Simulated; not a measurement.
# N4Th3, PBE: a self-consistent calculation at fixed positions

Program: an electronic-structure code (development build), plane waves with its own PAW datasets. The cell matches entry 2107066 of the Crystallography Open Database, at 1.049 times its volume per atom.

## Input

Lengths are in Å, energies in eV and positions fractional. Keys for the starting density, mixing and convergence are left out.

```yaml
crystal:
  lattice:
    - [3.937353, 0.0, 0.0]
    - [-1.968676, 3.409849, 0.0]
    - [0.0, -2.273229, 9.276911]
  atoms:
    - { symbol: "N", position: [0.3766, 0.7532, 0.1298] }
    - { symbol: "N", position: [0.6234, 0.2468, 0.8702] }
    - { symbol: Th, position: [0.0, 0.0, 0.0] }
    - { symbol: Th, position: [0.2221, 0.4442, 0.6663] }
    - { symbol: Th, position: [0.7779, 0.5558, 0.3337] }
    - { symbol: "N", position: [0.132, 0.264, 0.396] }
    - { symbol: "N", position: [0.868, 0.736, 0.604] }
kpoints:
  mp_grid: { grid: [5, 5, 2], shift: [0.0, 0.5, 0.0] }
magnetization:
  spin_polarized: false
scf:
  occupations: { method: fermi_dirac }
  lower_state_search: "off"
hamiltonian:
  pseudopotentials: { kind: paw }
  xc: pbe
basis:
  ecutwfc: 420
```

## Result

- Free energy: -41248.0037 eV per cell, -5892.5720 eV per atom (its zero depends on the PAW datasets)
- Energy extrapolated to zero smearing: -41248.0037 eV per cell
- Valence electrons: 56
- k-points at the start of the run: 18
- Spin: not polarised

Electrons near each atom are the smooth valence density's integral over a sphere (radii in Å: N 1.02, Th 1.40). The spheres may overlap, only waves up to 11 Å⁻¹ are summed, and the values aren't ionic charges.

| Atom | Electrons |
|---|---|
| N 1 | 4.71 |
| N 2 | 4.71 |
| Th 3 | 8.54 |
| Th 4 | 8.66 |
| Th 5 | 8.66 |
| N 6 | 4.95 |
| N 7 | 4.95 |

Long-wave Fourier components of the smooth valence density, as its integral over the cell times exp(-iG·r), in electrons:

| h k l | d, Å | Re | Im |
|---|---|---|---|
| 0 0 1 | 9.277 | -1.11 | 0.00 |
| 0 0 2 | 4.638 | 1.89 | 0.00 |
| 0 1 -1 | 3.385 | 6.27 | 0.00 |
| 1 -1 0 | 3.385 | 6.27 | 0.00 |
| 1 0 0 | 3.385 | 6.27 | 0.00 |
| 0 1 0 | 3.312 | -4.68 | 0.00 |
| 1 -1 1 | 3.312 | -4.68 | 0.00 |
| 1 0 -1 | 3.312 | -4.68 | 0.00 |
| 0 0 3 | 3.092 | 9.70 | 0.00 |
| 0 1 -2 | 3.062 | -4.13 | 0.00 |
| 1 0 1 | 3.062 | -4.13 | 0.00 |
| 1 -1 -1 | 3.062 | -4.13 | 0.00 |
| 0 1 1 | 2.908 | 10.6 | 0.00 |
| 1 0 -2 | 2.908 | 10.6 | 0.00 |

This state isn't known to be the ground state.
